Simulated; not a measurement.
# O8Mn4Co2, a composed functional: a self-consistent calculation at fixed positions

Program: an electronic-structure code (development build), plane waves with its own PAW datasets. The cell is a known structure type with other elements put in, at an estimated volume. It was generated, and needn't be a real material.

## Input

Lengths are in Å, energies in eV and positions fractional. Keys for the starting density, mixing and convergence are left out.

```yaml
crystal:
  lattice:
    - [4.78650277, 0.0, 0.0]
    - [0.0, 8.53388736, 0.0]
    - [0.0, 0.0, 2.75573463]
  atoms:
    - { symbol: O, position: [0.37, 0.31, 0.0] }
    - { symbol: O, position: [0.63, 0.69, 0.0] }
    - { symbol: O, position: [0.87, 0.19, 0.0] }
    - { symbol: O, position: [0.13, 0.81, 0.0] }
    - { symbol: Mn, position: [0.058, 0.32, 0.5] }
    - { symbol: Mn, position: [0.942, 0.68, 0.5] }
    - { symbol: Mn, position: [0.558, 0.18, 0.5] }
    - { symbol: Mn, position: [0.442, 0.82, 0.5] }
    - { symbol: Co, position: [0.0, 0.0, 0.0] }
    - { symbol: Co, position: [0.5, 0.5, 0.0] }
    - { symbol: O, position: [0.21, 0.05, 0.5] }
    - { symbol: O, position: [0.79, 0.95, 0.5] }
    - { symbol: O, position: [0.71, 0.45, 0.5] }
    - { symbol: O, position: [0.29, 0.55, 0.5] }
kpoints:
  mp_grid: { grid: [4, 2, 6], shift: [0.0, 0.0, 0.0] }
magnetization:
  spin_polarized: false
scf:
  occupations: { method: fermi_dirac }
  lower_state_search: "off"
hamiltonian:
  pseudopotentials: { kind: paw }
  xc:
    exchange: { pbe: { weight: 1.0, kappa: 0.746, mu: 0.2003 } }
    correlation: lda
basis:
  ecutwfc: 420
```

## Result

- Free energy: -30543.9249 eV per cell, -2181.7089 eV per atom (its zero depends on the PAW datasets)
- Energy extrapolated to zero smearing: -30543.7224 eV per cell
- Valence electrons: 142
- k-points at the start of the run: 24
- Spin: not polarised

Electrons near each atom are the smooth valence density's integral over a sphere (radii in Å: O 0.95, Mn 1.40, Co 1.39). The spheres may overlap, only waves up to 11 Å⁻¹ are summed, and the values aren't ionic charges.

| Atom | Electrons |
|---|---|
| O 1 | 5.89 |
| O 2 | 5.89 |
| O 3 | 5.89 |
| O 4 | 5.89 |
| Mn 5 | 15.16 |
| Mn 6 | 15.16 |
| Mn 7 | 15.16 |
| Mn 8 | 15.16 |
| Co 9 | 20.16 |
| Co 10 | 20.16 |
| O 11 | 5.88 |
| O 12 | 5.88 |
| O 13 | 5.88 |
| O 14 | 5.88 |

Long-wave Fourier components of the smooth valence density, as its integral over the cell times exp(-iG·r), in electrons:

| h k l | d, Å | Re | Im |
|---|---|---|---|
| 0 2 0 | 4.267 | -0.73 | 0.00 |
| 1 1 0 | 4.175 | 19.2 | 0.00 |
| 1 -1 0 | 4.175 | 19.2 | 0.00 |
| 1 2 0 | 3.185 | 10.4 | 0.00 |
| 1 -2 0 | 3.185 | -10.4 | 0.00 |
| 0 0 1 | 2.756 | -15.5 | 0.00 |
| 1 3 0 | 2.445 | 47.8 | 0.00 |
| 1 -3 0 | 2.445 | 47.8 | 0.00 |
| 2 0 0 | 2.393 | 34.6 | 0.00 |
| 0 2 1 | 2.315 | 21.3 | 0.00 |
| 0 2 -1 | 2.315 | 21.3 | 0.00 |
| 2 1 0 | 2.304 | -9.66 | 0.00 |
| 2 -1 0 | 2.304 | 9.66 | 0.00 |
| 1 1 1 | 2.300 | 35.4 | 0.00 |

This state isn't known to be the ground state.
